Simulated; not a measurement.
# Na2Si2C2Cs2, r2SCAN: a self-consistent calculation at fixed positions

Program: an electronic-structure code (development build), plane waves with its own PAW datasets. The cell is disordered. It was generated, and needn't be a real material.

## Input

Lengths are in Å, energies in eV and positions fractional. Keys for the starting density, mixing and convergence are left out.

```yaml
crystal:
  lattice:
    - [4.495368, 0.64642, -0.319434]
    - [-0.899782, 7.55502, -0.069713]
    - [0.546596, -0.845595, 7.178272]
  atoms:
    - { symbol: Na, position: [0.817869, 0.199524, 0.246783] }
    - { symbol: Na, position: [0.270448, 0.042418, 0.930185] }
    - { symbol: Si, position: [0.967312, 0.107422, 0.604074] }
    - { symbol: Si, position: [0.972108, 0.689398, 0.932885] }
    - { symbol: C, position: [0.773372, 0.95262, 0.95687] }
    - { symbol: C, position: [0.242689, 0.89982, 0.224399] }
    - { symbol: Cs, position: [0.760365, 0.686842, 0.359789] }
    - { symbol: Cs, position: [0.465981, 0.417206, 0.746206] }
kpoints:
  mp_grid: { grid: [4, 3, 3], shift: [0.0, 0.0, 0.5] }
magnetization:
  spin_polarized: false
scf:
  occupations: { method: gaussian, width: 0.0608 }
  lower_state_search: "off"
hamiltonian:
  pseudopotentials: { kind: paw }
  xc: r2scan
basis:
  ecutwfc: 500
```

## Result

- Free energy: -16118.2708 eV per cell, -2014.7838 eV per atom (its zero depends on the PAW datasets)
- Energy extrapolated to zero smearing: -16118.2653 eV per cell
- Valence electrons: 52
- k-points at the start of the run: 19
- Spin: not polarised

Electrons near each atom are the smooth valence density's integral over a sphere (radii in Å: Na 1.40, Si 1.40, C 1.06, Cs 1.40). The spheres may overlap, only waves up to 11 Å⁻¹ are summed, and the values aren't ionic charges.

| Atom | Electrons |
|---|---|
| Na 1 | 8.25 |
| Na 2 | 8.46 |
| Si 3 | 2.79 |
| Si 4 | 2.97 |
| C 5 | 3.23 |
| C 6 | 3.07 |
| Cs 7 | 6.70 |
| Cs 8 | 6.73 |

Long-wave Fourier components of the smooth valence density, as its integral over the cell times exp(-iG·r), in electrons:

| h k l | d, Å | Re | Im |
|---|---|---|---|
| 0 1 0 | 7.538 | 9.76 | -2.66 |
| 0 0 1 | 7.183 | 7.50 | -2.43 |
| 0 1 -1 | 5.586 | 6.87 | 3.41 |
| 0 1 1 | 4.885 | 11.6 | -4.10 |
| 1 0 0 | 4.551 | 2.51 | 4.41 |
| 1 1 0 | 3.937 | 5.51 | -4.77 |
| 1 0 -1 | 3.859 | -10.2 | -0.76 |
| 1 -1 0 | 3.856 | 4.12 | -5.72 |
| 1 0 1 | 3.830 | 9.80 | -13.0 |
| 0 2 0 | 3.769 | 2.08 | -6.23 |
| 0 0 2 | 3.591 | -6.14 | 9.22 |
| 1 1 -1 | 3.571 | 2.60 | 2.52 |
| 0 2 -1 | 3.538 | 13.3 | -11.6 |
| 1 -1 1 | 3.488 | 2.95 | 3.61 |

This state isn't known to be the ground state.
